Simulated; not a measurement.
# As2Mn2O7, PBE: a self-consistent calculation at fixed positions

Program: an electronic-structure code (development build), plane waves with its own PAW datasets. The cell is a slab in vacuum. It was generated, and needn't be a real material.

## Input

Lengths are in Å, energies in eV and positions fractional. Keys for the starting density, mixing and convergence are left out.

```yaml
crystal:
  lattice:
    - [5.470714, 0.0, 0.0]
    - [0.529084, -4.657036, 0.0]
    - [0.0, 0.0, 18.150725]
  atoms:
    - { symbol: As, position: [0.711818, 0.445808, 0.077036] }
    - { symbol: As, position: [0.04161, 0.746639, 0.211578] }
    - { symbol: Mn, position: [0.503145, 0.172776, 0.230932] }
    - { symbol: Mn, position: [0.248949, 0.039025, 0.05238] }
    - { symbol: O, position: [0.559634, 0.712051, 0.032571] }
    - { symbol: O, position: [0.171177, 0.465465, 0.257779] }
    - { symbol: O, position: [0.888844, 0.621073, 0.141581] }
    - { symbol: O, position: [0.504518, 0.309645, 0.120497] }
    - { symbol: O, position: [0.861397, 0.981657, 0.256296] }
    - { symbol: O, position: [0.246741, 0.915297, 0.165664] }
    - { symbol: O, position: [0.90206, 0.254036, 0.03551] }
kpoints:
  mp_grid: { grid: [4, 4, 1], shift: [0.5, 0.0, 0.0] }
magnetization:
  spin_polarized: false
scf:
  occupations: { method: fermi_dirac }
  lower_state_search: "off"
hamiltonian:
  pseudopotentials: { kind: paw }
  xc: pbe
basis:
  ecutwfc: 420
```

## Result

- Free energy: -21468.1479 eV per cell, -1951.6498 eV per atom (its zero depends on the PAW datasets)
- Energy extrapolated to zero smearing: -21467.8206 eV per cell
- Valence electrons: 102
- k-points at the start of the run: 8
- Spin: not polarised

Electrons near each atom are the smooth valence density's integral over a sphere (radii in Å: As 1.40, Mn 1.40, O 0.95). The spheres may overlap, only waves up to 11 Å⁻¹ are summed, and the values aren't ionic charges.

| Atom | Electrons |
|---|---|
| As 1 | 18.06 |
| As 2 | 17.38 |
| Mn 3 | 13.96 |
| Mn 4 | 13.96 |
| O 5 | 5.79 |
| O 6 | 5.74 |
| O 7 | 5.94 |
| O 8 | 5.89 |
| O 9 | 5.81 |
| O 10 | 5.76 |
| O 11 | 6.02 |

Long-wave Fourier components of the smooth valence density, as its integral over the cell times exp(-iG·r), in electrons:

| h k l | d, Å | Re | Im |
|---|---|---|---|
| 0 0 1 | 18.151 | 54.6 | -69.0 |
| 0 0 2 | 9.075 | -11.8 | -50.7 |
| 0 0 3 | 6.050 | -8.27 | -4.45 |
| 1 0 0 | 5.436 | 0.82 | -0.85 |
| 1 0 1 | 5.207 | -6.44 | -0.78 |
| 1 0 -1 | 5.207 | -0.63 | 6.16 |
| 1 0 2 | 4.663 | -6.14 | 8.52 |
| 1 0 -2 | 4.663 | -9.44 | 4.76 |
| 0 1 0 | 4.657 | 3.62 | -5.15 |
| 0 0 4 | 4.538 | 21.1 | -11.4 |
| 0 1 1 | 4.511 | -1.81 | -8.28 |
| 0 1 -1 | 4.511 | 0.06 | -1.24 |
| 0 1 2 | 4.143 | -6.43 | -3.51 |
| 0 1 -2 | 4.143 | -3.73 | -8.84 |

This state isn't known to be the ground state.
